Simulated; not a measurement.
# AlCu2Mn, a composed functional: a self-consistent calculation at fixed positions

Program: an electronic-structure code (development build), plane waves with its own PAW datasets. The cell is a slab in vacuum. It was generated, and needn't be a real material.

## Input

Lengths are in Å, energies in eV and positions fractional. Keys for the starting density, mixing and convergence are left out.

```yaml
crystal:
  lattice:
    - [4.224894, 0.0, 0.0]
    - [-2.093513, 3.660041, 0.0]
    - [0.0, 0.0, 19.43865619]
  atoms:
    - { symbol: Al, position: [0.708515, 0.280689, 0.56272698] }
    - { symbol: Cu, position: [0.732227, 0.278915, 0.43727303] }
    - { symbol: Cu, position: [0.061798, 0.969847, 0.52376839] }
    - { symbol: Mn, position: [0.386677, 0.6171, 0.47746812] }
kpoints:
  mp_grid: { grid: [5, 5, 1], shift: [0.5, 0.0, 0.0] }
magnetization:
  spin_polarized: false
scf:
  occupations: { method: cold, width: 0.0229 }
  lower_state_search: "off"
hamiltonian:
  pseudopotentials: { kind: paw }
  xc: { exchange: { pbe: 0.33, slater: 0.67 }, correlation: lda }
efield:
  axis: 3
  dipole_correction: true
basis:
  ecutwfc: 420
```

## Result

- Free energy: -17567.8092 eV per cell, -4391.9523 eV per atom (its zero depends on the PAW datasets)
- Energy extrapolated to zero smearing: -17567.8089 eV per cell
- Valence electrons: 56
- k-points at the start of the run: 13
- Spin: not polarised

Electrons near each atom are the smooth valence density's integral over a sphere (radii in Å: Al 1.40, Cu 1.40, Mn 1.40). The spheres may overlap, only waves up to 11 Å⁻¹ are summed, and the values aren't ionic charges.

| Atom | Electrons |
|---|---|
| Al 1 | 1.97 |
| Cu 2 | 18.37 |
| Cu 3 | 18.57 |
| Mn 4 | 14.30 |

Long-wave Fourier components of the smooth valence density, as its integral over the cell times exp(-iG·r), in electrons:

| h k l | d, Å | Re | Im |
|---|---|---|---|
| 0 0 1 | 19.439 | -53.4 | -5.44 |
| 0 0 2 | 9.719 | 46.3 | 9.86 |
| 0 0 3 | 6.480 | -36.2 | -12.4 |
| 0 0 4 | 4.860 | 24.9 | 12.6 |
| 0 0 5 | 3.888 | -14.3 | -10.5 |
| 1 0 0 | 3.667 | 3.89 | 2.91 |
| 0 1 0 | 3.660 | 3.94 | -5.57 |
| 1 -1 0 | 3.651 | -1.16 | -2.07 |
| 1 0 1 | 3.604 | 1.55 | 2.14 |
| 1 0 -1 | 3.604 | -9.46 | -5.73 |
| 0 1 1 | 3.597 | -9.04 | 8.89 |
| 0 1 -1 | 3.597 | 0.90 | -0.05 |
| 1 -1 1 | 3.588 | 1.34 | 8.93 |
| 1 -1 -1 | 3.588 | -1.11 | -5.48 |

This state isn't known to be the ground state.
